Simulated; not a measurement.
# Bi2Cl4Pt2S2, r2SCAN: a self-consistent calculation at fixed positions

Program: an electronic-structure code (development build), plane waves with its own PAW datasets. The cell is a known structure type with other elements put in, then strained and with its atoms displaced. It was generated, and needn't be a real material.

## Input

Lengths are in Å, energies in eV and positions fractional. Keys for the starting density, mixing and convergence are left out.

```yaml
crystal:
  lattice:
    - [4.080723, -0.000497, 0.025451]
    - [2.041161, -6.549958, 0.039793]
    - [-0.055128, 0.036398, -8.701149]
  atoms:
    - { symbol: Bi, position: [0.291191, 0.390089, 0.747867] }
    - { symbol: Bi, position: [0.717913, 0.595375, 0.264446] }
    - { symbol: Cl, position: [0.347444, 0.296996, 0.441555] }
    - { symbol: Cl, position: [0.670594, 0.708213, 0.94261] }
    - { symbol: Cl, position: [0.665861, 0.723668, 0.553871] }
    - { symbol: Cl, position: [0.326205, 0.307566, 0.064981] }
    - { symbol: Pt, position: [0.005577, 0.97299, 0.492616] }
    - { symbol: Pt, position: [0.990737, 0.987831, 0.005051] }
    - { symbol: S, position: [0.959476, 0.131579, 0.772415] }
    - { symbol: S, position: [0.064992, 0.878268, 0.245885] }
kpoints:
  mp_grid: { grid: [5, 3, 2], shift: [0.5, 0.5, 0.0] }
magnetization:
  spin_polarized: false
scf:
  occupations: { method: fermi_dirac }
  lower_state_search: "off"
hamiltonian:
  pseudopotentials: { kind: paw }
  xc: r2scan
basis:
  ecutwfc: 500
```

## Result

- Free energy: -56045.0077 eV per cell, -5604.5008 eV per atom (its zero depends on the PAW datasets)
- Energy extrapolated to zero smearing: -56044.9402 eV per cell
- Valence electrons: 106
- k-points at the start of the run: 16
- Spin: not polarised

Electrons near each atom are the smooth valence density's integral over a sphere (radii in Å: Bi 1.40, Cl 1.28, Pt 1.40, S 1.32). The spheres may overlap, only waves up to 11 Å⁻¹ are summed, and the values aren't ionic charges.

| Atom | Electrons |
|---|---|
| Bi 1 | 12.61 |
| Bi 2 | 12.57 |
| Cl 3 | 6.18 |
| Cl 4 | 6.17 |
| Cl 5 | 6.23 |
| Cl 6 | 6.17 |
| Pt 7 | 16.92 |
| Pt 8 | 17.06 |
| S 9 | 5.49 |
| S 10 | 5.66 |

Long-wave Fourier components of the smooth valence density, as its integral over the cell times exp(-iG·r), in electrons:

| h k l | d, Å | Re | Im |
|---|---|---|---|
| 0 0 1 | 8.700 | -0.59 | -1.80 |
| 0 1 0 | 6.550 | 12.2 | 3.12 |
| 0 1 -1 | 5.254 | -11.9 | -1.96 |
| 0 1 1 | 5.212 | 13.6 | -2.47 |
| 0 0 2 | 4.350 | 14.1 | 2.85 |
| 1 1 0 | 3.896 | 11.9 | 3.68 |
| 1 0 0 | 3.896 | 19.4 | 0.02 |
| 0 1 -2 | 3.638 | 32.4 | 4.81 |
| 0 1 2 | 3.610 | 30.8 | 4.15 |
| 1 1 -1 | 3.575 | 10.0 | 1.70 |
| 1 0 -1 | 3.568 | -9.03 | 1.50 |
| 1 0 1 | 3.543 | 11.5 | -0.73 |
| 1 1 1 | 3.537 | -8.27 | -1.68 |
| 0 2 0 | 3.275 | 13.9 | 7.68 |

This state isn't known to be the ground state.
